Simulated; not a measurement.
# Nb2PSi2, PBEsol with spin-orbit coupling: a self-consistent calculation at fixed positions

Program: an electronic-structure code (development build), plane waves with its own PAW datasets. The cell is a known structure type with other elements put in, then strained and with its atoms displaced. It was generated, and needn't be a real material.

## Input

Lengths are in Å, energies in eV and positions fractional. Keys for the starting density, mixing and convergence are left out.

```yaml
crystal:
  lattice:
    - [-0.07541, 3.963134, 0.03595]
    - [3.775829, -0.07541, -0.047069]
    - [1.912953, 1.895941, -5.173251]
  atoms:
    - { symbol: Nb, position: [0.776548, 0.248148, 0.503805], spin: 1, spin_axis: [0.32799, 0.32507, -0.88699] }
    - { symbol: Nb, position: [0.259973, 0.765074, 0.499892], spin: 1, spin_axis: [0.32799, 0.32507, -0.88699] }
    - { symbol: P, position: [9.8e-05, 0.055316, 0.994665] }
    - { symbol: Si, position: [0.364958, 0.361089, 0.253086] }
    - { symbol: Si, position: [0.674256, 0.635728, 0.729343] }
kpoints:
  mp_grid: { grid: [5, 5, 4], shift: [0.0, 0.0, 0.0] }
magnetization:
  noncollinear: true
  spin_orbit: true
scf:
  occupations: { method: fermi_dirac }
hamiltonian:
  pseudopotentials: { kind: paw_fr }
  xc: pbesol
basis:
  ecutwfc: 420
```

## Result

- Free energy: -10969.8386 eV per cell, -2193.9677 eV per atom (its zero depends on the PAW datasets)
- Energy extrapolated to zero smearing: -10969.7808 eV per cell
- Valence electrons: 39
- k-points at the start of the run: 100
- Spin: spinor wavefunctions, with every site's spin moment under 0.01 μB

Electrons near each atom are the smooth valence density's integral over a sphere (radii in Å: Nb 1.40, P 1.39, Si 1.40). The spheres may overlap, only waves up to 11 Å⁻¹ are summed, and the values aren't ionic charges.

| Atom | Electrons |
|---|---|
| Nb 1 | 12.32 |
| Nb 2 | 12.31 |
| P 3 | 4.04 |
| Si 4 | 4.29 |
| Si 5 | 4.51 |

Long-wave Fourier components of the smooth valence density, as its integral over the cell times exp(-iG·r), in electrons:

| h k l | d, Å | Re | Im |
|---|---|---|---|
| 0 0 1 | 5.166 | -17.5 | 0.34 |
| 1 0 0 | 3.720 | 1.42 | 0.14 |
| 1 0 1 | 3.676 | -1.39 | 0.38 |
| 0 1 1 | 3.572 | -0.80 | -0.84 |
| 0 1 0 | 3.517 | 0.97 | -0.81 |
| 1 -1 0 | 2.786 | -9.46 | 1.15 |
| 1 1 1 | 2.680 | -9.12 | 1.54 |
| 1 0 -1 | 2.622 | 2.07 | -0.24 |
| 0 0 2 | 2.583 | 11.4 | -0.35 |
| 1 0 2 | 2.576 | 3.16 | -0.07 |
| 0 1 2 | 2.575 | 2.56 | -0.16 |
| 0 1 -1 | 2.514 | 1.32 | -0.36 |
| 1 -1 -1 | 2.484 | 11.3 | -0.31 |
| 1 -1 1 | 2.422 | 10.9 | -0.53 |

This state isn't known to be the ground state.
